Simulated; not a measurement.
# NiRu3N, PBE with spin-orbit coupling: a self-consistent calculation at fixed positions

Program: an electronic-structure code (development build), plane waves with its own PAW datasets. The cell is a known structure type with other elements put in, then strained and with its atoms displaced. It was generated, and needn't be a real material.

## Input

Lengths are in Å, energies in eV and positions fractional. Keys for the starting density, mixing and convergence are left out.

```yaml
crystal:
  lattice:
    - [3.777417, -0.002793, 0.053241]
    - [-0.002793, 3.672343, 0.065359]
    - [0.053241, 0.065359, 3.663677]
  atoms:
    - { symbol: Ni, position: [0.998837, 0.991496, 0.022488], spin: 2, spin_axis: [0.01453, 0.01784, 0.99974] }
    - { symbol: Ru, position: [0.989138, 0.515847, 0.483668], spin: 2, spin_axis: [0.01453, 0.01784, 0.99974] }
    - { symbol: Ru, position: [0.505097, 0.006731, 0.506502], spin: 2, spin_axis: [0.01453, 0.01784, 0.99974] }
    - { symbol: Ru, position: [0.50128, 0.485274, 0.007237], spin: 2, spin_axis: [0.01453, 0.01784, 0.99974] }
    - { symbol: "N", position: [0.502109, 0.490969, 0.518305] }
kpoints:
  mp_grid: { grid: [5, 5, 5], shift: [0.0, 0.5, 0.5] }
magnetization:
  noncollinear: true
  spin_orbit: true
scf:
  occupations: { method: fermi_dirac }
hamiltonian:
  pseudopotentials: { kind: paw_fr }
  xc: pbe
basis:
  ecutwfc: 420
```

## Result

- Free energy: -23860.3722 eV per cell, -4772.0744 eV per atom (its zero depends on the PAW datasets)
- Energy extrapolated to zero smearing: -23860.2850 eV per cell
- Valence electrons: 71
- k-points at the start of the run: 125
- Spin: spinor wavefunctions, with every site's spin moment under 0.01 μB

Electrons near each atom are the smooth valence density's integral over a sphere (radii in Å: Ni 1.38, Ru 1.40, N 1.02). The spheres may overlap, only waves up to 11 Å⁻¹ are summed, and the values aren't ionic charges.

| Atom | Electrons |
|---|---|
| Ni 1 | 18.17 |
| Ru 2 | 16.24 |
| Ru 3 | 16.48 |
| Ru 4 | 16.48 |
| N 5 | 6.07 |

Long-wave Fourier components of the smooth valence density, as its integral over the cell times exp(-iG·r), in electrons:

| h k l | d, Å | Re | Im |
|---|---|---|---|
| 1 0 0 | 3.776 | -0.27 | 1.42 |
| 0 1 0 | 3.671 | -0.05 | 0.17 |
| 0 0 1 | 3.661 | -0.18 | -2.87 |
| 1 0 1 | 2.667 | 7.12 | -3.75 |
| 0 1 1 | 2.639 | 7.12 | -0.95 |
| 1 -1 0 | 2.635 | 7.19 | -3.18 |
| 1 1 0 | 2.629 | 7.10 | 2.52 |
| 1 0 -1 | 2.592 | 6.98 | 2.21 |
| 0 1 -1 | 2.547 | 6.73 | 0.18 |
| 1 1 1 | 2.183 | 28.6 | -0.76 |
| 1 -1 -1 | 2.144 | 28.0 | 1.35 |
| 1 -1 1 | 2.133 | 27.4 | -1.01 |
| 1 1 -1 | 2.091 | 26.8 | 1.58 |
| 2 0 0 | 1.888 | 27.5 | 0.41 |

This state isn't known to be the ground state.
